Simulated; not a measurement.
# As4Cu2Yb2, PBE: a self-consistent calculation at fixed positions

Program: an electronic-structure code (development build), plane waves with its own PAW datasets. The cell is a crystal's, with a point defect. It was generated, and needn't be a real material.

## Input

Lengths are in Å, energies in eV and positions fractional. Keys for the starting density, mixing and convergence are left out.

```yaml
crystal:
  lattice:
    - [3.901808, 0.019194, 0.044937]
    - [0.019194, 3.957891, 0.024465]
    - [0.11399, 0.062058, 9.864549]
  atoms:
    - { symbol: As, position: [0.751906, 0.224448, 0.033292] }
    - { symbol: As, position: [0.255406, 0.798763, 0.990808] }
    - { symbol: Cu, position: [0.17542, 0.227404, 0.675839] }
    - { symbol: As, position: [0.753711, 0.720689, 0.326718] }
    - { symbol: Cu, position: [0.72388, 0.243279, 0.515288] }
    - { symbol: As, position: [0.224053, 0.778803, 0.499211] }
    - { symbol: Yb, position: [0.241096, 0.225652, 0.228298] }
    - { symbol: Yb, position: [0.72412, 0.736788, 0.760305] }
kpoints:
  mp_grid: { grid: [5, 5, 2], shift: [0.0, 0.0, 0.0] }
magnetization:
  spin_polarized: false
scf:
  occupations: { method: fermi_dirac }
  lower_state_search: "off"
hamiltonian:
  pseudopotentials: { kind: paw }
  xc: pbe
basis:
  ecutwfc: 420
```

## Result

- Free energy: -60267.2721 eV per cell, -7533.4090 eV per atom (its zero depends on the PAW datasets)
- Energy extrapolated to zero smearing: -60267.1565 eV per cell
- Valence electrons: 146
- k-points at the start of the run: 26
- Spin: not polarised

Electrons near each atom are the smooth valence density's integral over a sphere (radii in Å: As 1.40, Cu 1.40, Yb 1.40). The spheres may overlap, only waves up to 11 Å⁻¹ are summed, and the values aren't ionic charges.

| Atom | Electrons |
|---|---|
| As 1 | 14.11 |
| As 2 | 14.01 |
| Cu 3 | 18.62 |
| As 4 | 14.16 |
| Cu 5 | 18.56 |
| As 6 | 14.09 |
| Yb 7 | 22.20 |
| Yb 8 | 22.08 |

Long-wave Fourier components of the smooth valence density, as its integral over the cell times exp(-iG·r), in electrons:

| h k l | d, Å | Re | Im |
|---|---|---|---|
| 0 0 1 | 9.862 | -14.7 | 3.50 |
| 0 0 2 | 4.931 | -3.68 | -13.0 |
| 0 1 0 | 3.958 | 9.67 | -9.53 |
| 1 0 0 | 3.901 | 4.58 | 1.50 |
| 0 1 1 | 3.689 | -10.9 | 4.48 |
| 0 1 -1 | 3.657 | 16.2 | 5.61 |
| 1 0 1 | 3.656 | -14.9 | -2.97 |
| 1 0 -1 | 3.599 | 8.98 | -6.70 |
| 0 0 3 | 3.287 | 9.10 | -2.54 |
| 0 1 2 | 3.105 | -29.2 | -6.13 |
| 1 0 2 | 3.094 | -20.6 | -0.32 |
| 0 1 -2 | 3.068 | 40.3 | 2.90 |
| 1 0 -2 | 3.026 | 13.9 | 10.4 |
| 1 1 0 | 2.792 | -9.66 | -15.8 |

This state isn't known to be the ground state.
